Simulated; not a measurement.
# H2S, r2SCAN: a self-consistent calculation at fixed positions

Program: an electronic-structure code (development build), plane waves with its own PAW datasets. The cell is strained, with displaced atoms. It was generated, and needn't be a real material.

## Input

Lengths are in Å, energies in eV and positions fractional. Keys for the starting density, mixing and convergence are left out.

```yaml
crystal:
  lattice:
    - [-0.001389, 2.878864, 2.881443]
    - [2.845047, 0.015666, 2.864389]
    - [2.83981, 2.856572, 0.020903]
  atoms:
    - { symbol: H, position: [0.256054, 0.240271, 0.256539] }
    - { symbol: H, position: [0.737488, 0.76191, 0.761092] }
    - { symbol: S, position: [0.984728, 0.998088, 0.003552] }
kpoints:
  mp_grid: { grid: [5, 6, 6], shift: [0.0, 0.0, 0.5] }
magnetization:
  spin_polarized: false
scf:
  occupations: { method: gaussian, width: 0.1716 }
  lower_state_search: "off"
hamiltonian:
  pseudopotentials: { kind: paw }
  xc: r2scan
basis:
  ecutwfc: 500
```

## Result

- Free energy: -933.0386 eV per cell, -311.0129 eV per atom (its zero depends on the PAW datasets)
- Energy extrapolated to zero smearing: -933.0342 eV per cell
- Valence electrons: 8
- k-points at the start of the run: 90
- Spin: not polarised

Electrons near each atom are the smooth valence density's integral over a sphere (radii in Å: H 0.66, S 1.32). The spheres may overlap, only waves up to 11 Å⁻¹ are summed, and the values aren't ionic charges.

| Atom | Electrons |
|---|---|
| H 1 | 0.37 |
| H 2 | 0.37 |
| S 3 | 4.82 |

Long-wave Fourier components of the smooth valence density, as the integral over the cell of the density times exp(-iG·r), in electrons:

| h k l | d, Å | Re | Im |
|---|---|---|---|
| 1 0 0 | 3.312 | 2.84 | 0.28 |
| 1 1 1 | 3.310 | 2.87 | 0.26 |
| 0 1 0 | 3.286 | 2.95 | 0.03 |
| 0 0 1 | 3.278 | 2.89 | -0.06 |
| 1 1 0 | 2.862 | 1.31 | 0.25 |
| 1 0 1 | 2.860 | 1.32 | 0.23 |
| 0 1 1 | 2.843 | 1.31 | 0.05 |
| 2 1 1 | 2.037 | 1.34 | 0.10 |
| 1 -1 0 | 2.019 | 1.31 | 0.07 |
| 1 2 1 | 2.018 | 1.31 | 0.03 |
| 1 0 -1 | 2.016 | 1.31 | 0.13 |
| 1 1 2 | 2.014 | 1.31 | -0.03 |
| 0 1 -1 | 2.010 | 1.30 | 0.05 |
| 2 2 1 | 1.731 | 0.30 | 0.04 |

This state isn't known to be the ground state.
